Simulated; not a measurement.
# CaOCN, r2SCAN: a self-consistent calculation at fixed positions

Program: an electronic-structure code (development build), plane waves with its own PAW datasets. The cell is a known structure type with other elements put in, at an estimated volume. It was generated, and needn't be a real material.

## Input

Lengths are in Å, energies in eV and positions fractional. Keys for the starting density, mixing and convergence are left out.

```yaml
crystal:
  lattice:
    - [1.217247, -3.498401, 0.0]
    - [0.0, 1.960966, -3.142471]
    - [4.418635, 3.498401, 0.0]
  atoms:
    - { symbol: Ca, position: [0.5, 0.5, 0.5] }
    - { symbol: O, position: [0.92, 0.08, 0.76] }
    - { symbol: C, position: [0.995, 0.005, 0.985] }
    - { symbol: "N", position: [0.075, 0.925, 0.225] }
kpoints:
  mp_grid: { grid: [6, 6, 4], shift: [0.0, 0.0, 0.0] }
magnetization:
  spin_polarized: false
scf:
  occupations: { method: tetrahedron }
  lower_state_search: "off"
hamiltonian:
  pseudopotentials: { kind: paw }
  xc: r2scan
basis:
  ecutwfc: 500
```

## Result

- Free energy: -3027.1265 eV per cell, -756.7816 eV per atom (its zero depends on the PAW datasets)
- Valence electrons: 25
- k-points at the start of the run: 47
- Spin: not polarised

Electrons near each atom are the smooth valence density's integral over a sphere (radii in Å: Ca 1.40, O 0.95, C 1.06, N 1.02). The spheres may overlap, only waves up to 11 Å⁻¹ are summed, and the values aren't ionic charges.

| Atom | Electrons |
|---|---|
| Ca 1 | 8.46 |
| O 2 | 6.10 |
| C 3 | 5.50 |
| N 4 | 5.24 |

Long-wave Fourier components of the smooth valence density, as its integral over the cell times exp(-iG·r), in electrons:

| h k l | d, Å | Re | Im |
|---|---|---|---|
| 0 0 1 | 5.214 | -3.62 | 1.21 |
| 0 1 0 | 3.143 | 3.51 | -0.62 |
| 1 0 0 | 3.143 | 3.51 | 0.62 |
| 1 -1 -1 | 3.143 | 3.51 | -0.62 |
| 1 -1 0 | 2.968 | 12.0 | 1.05 |
| 0 1 1 | 2.968 | 12.0 | 1.05 |
| 1 0 -1 | 2.968 | 12.0 | -1.05 |
| 0 0 2 | 2.607 | -0.20 | -0.22 |
| 1 0 1 | 2.480 | 3.82 | 0.95 |
| 0 1 -1 | 2.480 | 3.82 | -0.95 |
| 1 -1 -2 | 2.480 | 3.82 | -0.95 |
| 1 -1 1 | 2.240 | -7.48 | 0.49 |
| 0 1 2 | 2.240 | -7.48 | 0.49 |
| 1 0 -2 | 2.240 | -7.48 | -0.49 |

This state isn't known to be the ground state.
